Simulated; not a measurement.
# Bi4Pr2Au2, PBE: a self-consistent calculation at fixed positions

Program: an electronic-structure code (development build), plane waves with its own PAW datasets. The cell is a known structure type with other elements put in, then strained and with its atoms displaced. It was generated, and needn't be a real material.

## Input

Lengths are in Å, energies in eV and positions fractional. Keys for the starting density, mixing and convergence are left out.

```yaml
crystal:
  lattice:
    - [4.49378, -0.027189, 0.025684]
    - [-0.027189, 4.502648, 0.043624]
    - [0.055202, 0.093759, 9.718633]
  atoms:
    - { symbol: Bi, position: [0.268766, 0.240693, 0.791898] }
    - { symbol: Bi, position: [0.757109, 0.768312, 0.152282] }
    - { symbol: Pr, position: [0.744891, 0.744795, 0.757225] }
    - { symbol: Pr, position: [0.146277, 0.231906, 0.214746] }
    - { symbol: Bi, position: [0.756307, 0.285786, 0.536766] }
    - { symbol: Bi, position: [0.256529, 0.794155, 0.479559] }
    - { symbol: Au, position: [0.754312, 0.340257, 0.003976] }
    - { symbol: Au, position: [0.293561, 0.737484, 0.99452] }
kpoints:
  mp_grid: { grid: [4, 4, 2], shift: [0.0, 0.0, 0.0] }
magnetization:
  spin_polarized: false
scf:
  occupations: { method: fermi_dirac }
  lower_state_search: "off"
hamiltonian:
  pseudopotentials: { kind: paw }
  xc: pbe
basis:
  ecutwfc: 420
```

## Result

- Free energy: -89754.1745 eV per cell, -11219.2718 eV per atom (its zero depends on the PAW datasets)
- Energy extrapolated to zero smearing: -89753.7608 eV per cell
- Valence electrons: 124
- k-points at the start of the run: 20
- Spin: not polarised

Electrons near each atom are the smooth valence density's integral over a sphere (radii in Å: Bi 1.40, Pr 1.40, Au 1.40). The spheres may overlap, only waves up to 11 Å⁻¹ are summed, and the values aren't ionic charges.

| Atom | Electrons |
|---|---|
| Bi 1 | 12.98 |
| Bi 2 | 13.29 |
| Pr 3 | 10.58 |
| Pr 4 | 10.60 |
| Bi 5 | 12.95 |
| Bi 6 | 12.88 |
| Au 7 | 18.19 |
| Au 8 | 18.08 |

Long-wave Fourier components of the smooth valence density, as its integral over the cell times exp(-iG·r), in electrons:

| h k l | d, Å | Re | Im |
|---|---|---|---|
| 0 0 1 | 9.717 | 23.5 | 3.94 |
| 0 0 2 | 4.858 | 21.5 | -10.0 |
| 0 1 0 | 4.502 | -6.15 | 2.22 |
| 1 0 0 | 4.493 | 0.50 | 2.42 |
| 0 1 1 | 4.115 | -2.98 | 1.67 |
| 1 0 1 | 4.096 | -1.05 | -3.66 |
| 1 0 -1 | 4.061 | -3.89 | 9.45 |
| 0 1 -1 | 4.055 | -13.9 | 6.27 |
| 0 1 2 | 3.335 | -6.58 | 7.17 |
| 1 0 2 | 3.318 | 11.7 | -0.54 |
| 1 0 -2 | 3.280 | -22.8 | 5.70 |
| 0 1 -2 | 3.271 | -10.3 | 5.61 |
| 0 0 3 | 3.239 | -8.66 | -7.09 |
| 1 -1 0 | 3.200 | -10.7 | -3.38 |

This state isn't known to be the ground state.
